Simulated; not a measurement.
# TlSc3B, r2SCAN: a self-consistent calculation at fixed positions

Program: an electronic-structure code (development build), plane waves with its own PAW datasets. The cell is strained, with displaced atoms. It was generated, and needn't be a real material.

## Input

Lengths are in Å, energies in eV and positions fractional. Keys for the starting density, mixing and convergence are left out.

```yaml
crystal:
  lattice:
    - [4.397291, -0.042872, -0.051829]
    - [-0.042872, 4.604233, 0.038338]
    - [-0.051829, 0.038338, 4.626104]
  atoms:
    - { symbol: Tl, position: [0.048542, 0.96656, 0.059998] }
    - { symbol: Sc, position: [0.980281, 0.477106, 0.473601] }
    - { symbol: Sc, position: [0.500895, 0.005663, 0.506057] }
    - { symbol: Sc, position: [0.523776, 0.48347, 0.031788] }
    - { symbol: B, position: [0.536458, 0.480254, 0.506564] }
kpoints:
  mp_grid: { grid: [4, 4, 4], shift: [0.5, 0.0, 0.5] }
magnetization:
  spin_polarized: false
scf:
  occupations: { method: cold, width: 0.0594 }
  lower_state_search: "off"
hamiltonian:
  pseudopotentials: { kind: paw }
  xc: r2scan
basis:
  ecutwfc: 500
```

## Result

- Free energy: -18037.8782 eV per cell, -3607.5756 eV per atom (its zero depends on the PAW datasets)
- Energy extrapolated to zero smearing: -18037.8784 eV per cell
- Valence electrons: 49
- k-points at the start of the run: 32
- Spin: not polarised

Electrons near each atom are the smooth valence density's integral over a sphere (radii in Å: Tl 1.40, Sc 1.40, B 1.15). The spheres may overlap, only waves up to 11 Å⁻¹ are summed, and the values aren't ionic charges.

| Atom | Electrons |
|---|---|
| Tl 1 | 11.54 |
| Sc 2 | 9.90 |
| Sc 3 | 9.68 |
| Sc 4 | 9.67 |
| B 5 | 3.19 |

Long-wave Fourier components of the smooth valence density, as its integral over the cell times exp(-iG·r), in electrons:

| h k l | d, Å | Re | Im |
|---|---|---|---|
| 0 0 1 | 4.625 | -1.71 | -6.31 |
| 0 1 0 | 4.603 | -1.05 | -0.65 |
| 1 0 0 | 4.396 | -1.30 | 0.00 |
| 0 1 1 | 3.289 | 2.33 | 2.15 |
| 0 1 -1 | 3.236 | 1.67 | 2.30 |
| 1 0 -1 | 3.223 | 2.55 | 0.26 |
| 1 -1 0 | 3.209 | 1.25 | -6.08 |
| 1 0 1 | 3.151 | 1.43 | -5.00 |
| 1 1 0 | 3.150 | 2.66 | -2.64 |
| 1 -1 -1 | 2.672 | 21.7 | -1.34 |
| 1 1 -1 | 2.610 | 20.9 | 3.11 |
| 1 -1 1 | 2.603 | 18.5 | -5.68 |
| 1 1 1 | 2.597 | 19.8 | -1.90 |
| 0 0 2 | 2.312 | 18.3 | -3.90 |

This state isn't known to be the ground state.
